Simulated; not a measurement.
# CoGa8Pr2, PBE: a self-consistent calculation at fixed positions

Program: an electronic-structure code (development build), plane waves with its own PAW datasets. The cell is a known structure type with other elements put in, at an estimated volume. It was generated, and needn't be a real material.

## Input

Lengths are in Å, energies in eV and positions fractional. Keys for the starting density, mixing and convergence are left out.

```yaml
crystal:
  lattice:
    - [4.294141, 0.0, 0.0]
    - [0.0, 4.294141, 0.0]
    - [0.0, 0.0, 11.245103]
  atoms:
    - { symbol: Co, position: [0.0, 0.0, 0.0] }
    - { symbol: Ga, position: [0.0, 0.5, 0.1085] }
    - { symbol: Ga, position: [0.5, 0.0, 0.1085] }
    - { symbol: Ga, position: [0.0, 0.5, 0.8915] }
    - { symbol: Ga, position: [0.5, 0.0, 0.8915] }
    - { symbol: Ga, position: [0.5, 0.5, 0.283] }
    - { symbol: Ga, position: [0.5, 0.5, 0.717] }
    - { symbol: Pr, position: [0.0, 0.0, 0.315] }
    - { symbol: Pr, position: [0.0, 0.0, 0.685] }
    - { symbol: Ga, position: [0.0, 0.5, 0.5] }
    - { symbol: Ga, position: [0.5, 0.0, 0.5] }
kpoints:
  mp_grid: { grid: [4, 4, 2], shift: [0.0, 0.0, 0.0] }
magnetization:
  spin_polarized: false
scf:
  occupations: { method: fermi_dirac }
  lower_state_search: "off"
hamiltonian:
  pseudopotentials: { kind: paw }
  xc: pbe
basis:
  ecutwfc: 420
```

## Result

- Free energy: -49263.6399 eV per cell, -4478.5127 eV per atom (its zero depends on the PAW datasets)
- Energy extrapolated to zero smearing: -49263.2781 eV per cell
- Valence electrons: 147
- k-points at the start of the run: 12
- Spin: not polarised

Electrons near each atom are the smooth valence density's integral over a sphere (radii in Å: Co 1.39, Ga 1.40, Pr 1.40). The spheres may overlap, only waves up to 11 Å⁻¹ are summed, and the values aren't ionic charges.

| Atom | Electrons |
|---|---|
| Co 1 | 16.99 |
| Ga 2 | 12.15 |
| Ga 3 | 12.15 |
| Ga 4 | 12.15 |
| Ga 5 | 12.15 |
| Ga 6 | 11.98 |
| Ga 7 | 11.98 |
| Pr 8 | 10.53 |
| Pr 9 | 10.53 |
| Ga 10 | 11.97 |
| Ga 11 | 11.97 |

Long-wave Fourier components of the smooth valence density, as its integral over the cell times exp(-iG·r), in electrons:

| h k l | d, Å | Re | Im |
|---|---|---|---|
| 0 0 1 | 11.245 | 15.7 | 0.00 |
| 0 0 2 | 5.623 | 13.3 | 0.00 |
| 0 1 0 | 4.294 | 10.0 | 0.00 |
| 1 0 0 | 4.294 | 10.0 | 0.00 |
| 0 1 1 | 4.012 | 12.4 | 0.00 |
| 0 1 -1 | 4.012 | 12.4 | 0.00 |
| 1 0 1 | 4.012 | 12.4 | 0.00 |
| 1 0 -1 | 4.012 | 12.4 | 0.00 |
| 0 0 3 | 3.748 | 0.90 | 0.00 |
| 0 1 2 | 3.413 | 22.3 | 0.00 |
| 0 1 -2 | 3.413 | 22.3 | 0.00 |
| 1 0 2 | 3.413 | 22.3 | 0.00 |
| 1 0 -2 | 3.413 | 22.3 | 0.00 |
| 1 1 0 | 3.036 | -12.7 | 0.00 |

This state isn't known to be the ground state.
